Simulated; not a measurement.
# SiSc2, PBE: a self-consistent calculation at fixed positions

Program: an electronic-structure code (development build), plane waves with its own PAW datasets. The cell is a known structure type with other elements put in, then strained and with its atoms displaced. It was generated, and needn't be a real material.

## Input

Lengths are in Å, energies in eV and positions fractional. Keys for the starting density, mixing and convergence are left out.

```yaml
crystal:
  lattice:
    - [3.711241, -0.093265, 0.002985]
    - [-1.93639, 3.289903, 0.013303]
    - [0.00468, 0.026785, 6.060803]
  atoms:
    - { symbol: Si, position: [0.011418, 0.005188, 0.993061] }
    - { symbol: Sc, position: [0.349348, 0.686942, 0.259608] }
    - { symbol: Sc, position: [0.670827, 0.343806, 0.738332] }
kpoints:
  mp_grid: { grid: [6, 6, 3], shift: [0.5, 0.5, 0.5] }
magnetization:
  spin_polarized: false
scf:
  occupations: { method: gaussian, width: 0.0166 }
  lower_state_search: "off"
hamiltonian:
  pseudopotentials: { kind: paw }
  xc: pbe
basis:
  ecutwfc: 420
```

## Result

- Free energy: -4907.9363 eV per cell, -1635.9788 eV per atom (its zero depends on the PAW datasets)
- Energy extrapolated to zero smearing: -4907.9360 eV per cell
- Valence electrons: 26
- k-points at the start of the run: 54
- Spin: not polarised

Electrons near each atom are the smooth valence density's integral over a sphere (radii in Å: Si 1.40, Sc 1.40). The spheres may overlap, only waves up to 11 Å⁻¹ are summed, and the values aren't ionic charges.

| Atom | Electrons |
|---|---|
| Si 1 | 3.47 |
| Sc 2 | 9.44 |
| Sc 3 | 9.48 |

Long-wave Fourier components of the smooth valence density, as its integral over the cell times exp(-iG·r), in electrons:

| h k l | d, Å | Re | Im |
|---|---|---|---|
| 0 0 1 | 6.061 | 1.88 | 0.13 |
| 1 -1 0 | 3.290 | -5.20 | -0.29 |
| 0 1 0 | 3.240 | -4.84 | 0.56 |
| 1 0 0 | 3.151 | -5.59 | 0.35 |
| 0 0 2 | 3.030 | -11.4 | -0.06 |
| 1 -1 -1 | 2.895 | -9.27 | -0.36 |
| 1 -1 1 | 2.888 | 11.8 | 0.43 |
| 0 1 1 | 2.868 | 11.9 | -0.96 |
| 0 1 -1 | 2.847 | -9.27 | 0.99 |
| 1 0 1 | 2.803 | -8.77 | 0.52 |
| 1 0 -1 | 2.789 | 11.1 | -0.82 |
| 1 -1 -2 | 2.232 | 5.89 | 0.08 |
| 1 -1 2 | 2.226 | 3.68 | 0.18 |
| 0 1 2 | 2.223 | 3.45 | -0.26 |

This state isn't known to be the ground state.
